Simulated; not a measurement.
# Fe3As3Mn2, a composed functional: a self-consistent calculation at fixed positions

Program: an electronic-structure code (development build), plane waves with its own PAW datasets. The cell is a crystal's, with a point defect. It was generated, and needn't be a real material.

## Input

Lengths are in Å, energies in eV and positions fractional. Keys for the starting density, mixing and convergence are left out.

```yaml
crystal:
  lattice:
    - [6.138498, 0.047864, -0.041553]
    - [-3.027798, 5.240279, 0.062629]
    - [-0.023513, 0.027347, 3.45133]
  atoms:
    - { symbol: Fe, position: [0.290748, 0.028097, 0.007306] }
    - { symbol: Fe, position: [0.756359, 0.773236, 0.97465] }
    - { symbol: Fe, position: [0.99658, 0.287674, 0.985308] }
    - { symbol: As, position: [0.370466, 0.69357, 0.01469] }
    - { symbol: As, position: [0.619132, 0.331608, 0.998549] }
    - { symbol: As, position: [0.962782, 0.99773, 0.500888] }
    - { symbol: Mn, position: [0.399181, 0.392822, 0.508931] }
    - { symbol: Mn, position: [0.029647, 0.595995, 0.519564] }
kpoints:
  mp_grid: { grid: [4, 4, 5], shift: [0.0, 0.0, 0.0] }
magnetization:
  spin_polarized: false
scf:
  occupations: { method: tetrahedron }
  lower_state_search: "off"
hamiltonian:
  pseudopotentials: { kind: paw }
  xc: { exchange: rpw86, correlation: lda }
basis:
  ecutwfc: 420
```

## Result

- Free energy: -36271.1777 eV per cell, -4533.8972 eV per atom (its zero depends on the PAW datasets)
- Valence electrons: 123
- k-points at the start of the run: 42
- Spin: not polarised

Electrons near each atom are the smooth valence density's integral over a sphere (radii in Å: Fe 1.40, As 1.40, Mn 1.40). The spheres may overlap, only waves up to 11 Å⁻¹ are summed, and the values aren't ionic charges.

| Atom | Electrons |
|---|---|
| Fe 1 | 16.46 |
| Fe 2 | 16.54 |
| Fe 3 | 16.06 |
| As 4 | 14.61 |
| As 5 | 15.07 |
| As 6 | 14.81 |
| Mn 7 | 14.89 |
| Mn 8 | 14.54 |

Long-wave Fourier components of the smooth valence density, as its integral over the cell times exp(-iG·r), in electrons:

| h k l | d, Å | Re | Im |
|---|---|---|---|
| 1 0 0 | 5.339 | 7.67 | -7.08 |
| 1 -1 0 | 5.266 | 14.4 | -2.94 |
| 0 1 0 | 5.263 | -6.24 | -1.96 |
| 0 0 1 | 3.451 | 25.4 | 3.75 |
| 2 -1 0 | 3.069 | -6.69 | 25.6 |
| 1 1 0 | 3.067 | 5.37 | -0.35 |
| 1 -2 0 | 3.026 | 21.2 | -6.55 |
| 1 -1 -1 | 2.913 | -9.67 | 0.93 |
| 0 1 1 | 2.907 | 8.07 | -2.43 |
| 1 0 -1 | 2.903 | -14.0 | 3.10 |
| 1 0 1 | 2.893 | -19.0 | 8.37 |
| 0 1 -1 | 2.865 | 8.59 | 0.89 |
| 1 -1 1 | 2.860 | -10.1 | 3.77 |
| 2 0 0 | 2.670 | 11.1 | 16.5 |

This state isn't known to be the ground state.
